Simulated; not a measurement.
# ReO3, PBE: a self-consistent calculation at fixed positions

Program: an electronic-structure code (development build), plane waves with its own PAW datasets. The cell is disordered. It was generated, and needn't be a real material.

## Input

Lengths are in Å, energies in eV and positions fractional. Keys for the starting density, mixing and convergence are left out.

```yaml
crystal:
  lattice:
    - [4.085767, 0.068794, 0.778077]
    - [-0.167861, 3.902849, -0.85113]
    - [-0.672526, -0.239691, 3.679215]
  atoms:
    - { symbol: Re, position: [0.841629, 0.07943, 0.652461], spin: 2.0 }
    - { symbol: O, position: [0.563667, 0.482106, 0.239956] }
    - { symbol: O, position: [0.296046, 0.019666, 0.135046] }
    - { symbol: O, position: [0.394169, 0.565673, 0.763305] }
kpoints:
  mp_grid: { grid: [4, 5, 5], shift: [0.0, 0.0, 0.0] }
magnetization:
  spin_polarized: true
scf:
  occupations: { method: tetrahedron }
hamiltonian:
  pseudopotentials: { kind: paw }
  xc: pbe
basis:
  ecutwfc: 420
```

## Result

- Free energy: -12555.1841 eV per cell, -3138.7960 eV per atom (its zero depends on the PAW datasets)
- Valence electrons: 33
- k-points at the start of the run: 51
- Spin: collinear
- Total spin moment of the cell: about 3.0 μB

Electrons near each atom are the smooth valence density's integral over a sphere (radii in Å: Re 1.40, O 0.95). The spheres may overlap, only waves up to 11 Å⁻¹ are summed, and the values aren't ionic charges. The spin moments are the program's own, from other spheres that don't overlap.

| Atom | Electrons | Spin moment, μB |
|---|---|---|
| Re 1 | 12.66 | 3.15 |
| O 2 | 5.25 | -0.31 |
| O 3 | 5.25 | -0.54 |
| O 4 | 5.23 | -0.12 |

Long-wave Fourier components of the smooth valence density, as the integral over the cell of the density times exp(-iG·r), in electrons:

| h k l | d, Å | Re | Im |
|---|---|---|---|
| 1 0 0 | 4.151 | -4.36 | 2.72 |
| 0 1 0 | 3.848 | 4.22 | -3.93 |
| 0 0 1 | 3.615 | -1.61 | 4.11 |
| 0 1 -1 | 3.070 | -2.52 | -1.01 |
| 1 -1 0 | 2.919 | 5.59 | 5.29 |
| 1 0 -1 | 2.741 | 0.34 | -10.9 |
| 1 1 0 | 2.734 | 12.5 | -0.43 |
| 1 0 1 | 2.711 | -7.33 | -1.54 |
| 1 -1 1 | 2.520 | -13.7 | -6.70 |
| 1 1 -1 | 2.419 | 3.24 | -9.53 |
| 0 1 1 | 2.344 | -0.94 | 3.39 |
| 1 -1 -1 | 2.083 | 10.3 | -4.32 |
| 2 0 0 | 2.075 | -1.84 | 6.92 |
| 1 1 1 | 2.001 | -8.12 | 1.24 |

This state isn't known to be the ground state.
